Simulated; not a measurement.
# SO4ZnTiCl2, r2SCAN: a self-consistent calculation at fixed positions

Program: an electronic-structure code (development build), plane waves with its own PAW datasets. The cell is a stack of two films. It was generated, and needn't be a real material.

## Input

Lengths are in Å, energies in eV and positions fractional. Keys for the starting density, mixing and convergence are left out.

```yaml
crystal:
  lattice:
    - [4.867963, 0.041843, 0.031292]
    - [2.470218, 4.263465, 0.047634]
    - [0.056158, 0.066286, 8.836262]
  atoms:
    - { symbol: S, position: [0.362408, 0.166992, 0.103698], spin: 2.49 }
    - { symbol: O, position: [0.039906, 0.340823, 0.033996], spin: 2.49 }
    - { symbol: O, position: [0.357043, 0.180444, 0.291181], spin: 2.49 }
    - { symbol: O, position: [0.51141, 0.848399, 0.041473], spin: 2.49 }
    - { symbol: O, position: [0.537049, 0.334903, 0.032087], spin: 2.49 }
    - { symbol: Zn, position: [0.368957, 0.167428, 0.499614], spin: 2.49 }
    - { symbol: Ti, position: [0.841268, 0.079688, 0.734403], spin: 2.49 }
    - { symbol: Cl, position: [0.196474, 0.405194, 0.83824], spin: 2.49 }
    - { symbol: Cl, position: [0.536015, 0.74593, 0.653085], spin: 2.49 }
kpoints:
  mp_grid: { grid: [4, 4, 2], shift: [0.0, 0.0, 0.0] }
magnetization:
  spin_polarized: true
scf:
  occupations: { method: fermi_dirac }
  lower_state_search: "off"
hamiltonian:
  pseudopotentials: { kind: paw }
  xc: r2scan
basis:
  ecutwfc: 500
```

## Result

- Free energy: -11170.8234 eV per cell, -1241.2026 eV per atom (its zero depends on the PAW datasets)
- Valence electrons: 68
- Spin: collinear
- Total spin moment of the cell: about 2.0 μB

Electrons near each atom are the smooth valence density's integral over a sphere (radii in Å: S 1.32, O 0.95, Zn 1.40, Ti 1.40, Cl 1.28). The spheres may overlap, only waves up to 11 Å⁻¹ are summed, and the values aren't ionic charges. The spin moments are the program's own, from other spheres that don't overlap.

| Atom | Electrons | Spin moment, μB |
|---|---|---|
| S 1 | 8.99 | 0.00 |
| O 2 | 5.91 | -0.03 |
| O 3 | 5.77 | 0.00 |
| O 4 | 5.90 | 0.00 |
| O 5 | 5.78 | -0.04 |
| Zn 6 | 11.36 | 0.01 |
| Ti 7 | 10.29 | 1.70 |
| Cl 8 | 6.23 | -0.05 |
| Cl 9 | 6.25 | 0.00 |

Long-wave Fourier components of the smooth valence density, as its integral over the cell times exp(-iG·r), in electrons:

| h k l | d, Å | Re | Im |
|---|---|---|---|
| 0 0 1 | 8.835 | 7.24 | 8.83 |
| 0 0 2 | 4.418 | 7.44 | -10.1 |
| 1 1 0 | 4.253 | -18.7 | 2.57 |
| 0 1 0 | 4.242 | 9.87 | -22.8 |
| 1 0 0 | 4.191 | -15.9 | -9.52 |
| 1 1 1 | 3.860 | 0.36 | 8.99 |
| 0 1 1 | 3.846 | -13.1 | 0.68 |
| 1 1 -1 | 3.805 | 4.84 | -12.9 |
| 0 1 -1 | 3.802 | -4.57 | -2.09 |
| 1 0 1 | 3.792 | -5.84 | 10.4 |
| 1 0 -1 | 3.781 | 12.8 | -4.81 |
| 1 1 2 | 3.092 | -18.8 | -6.56 |
| 0 1 2 | 3.083 | -0.77 | -8.27 |
| 1 0 2 | 3.046 | -5.83 | -2.42 |

This state isn't known to be the ground state.
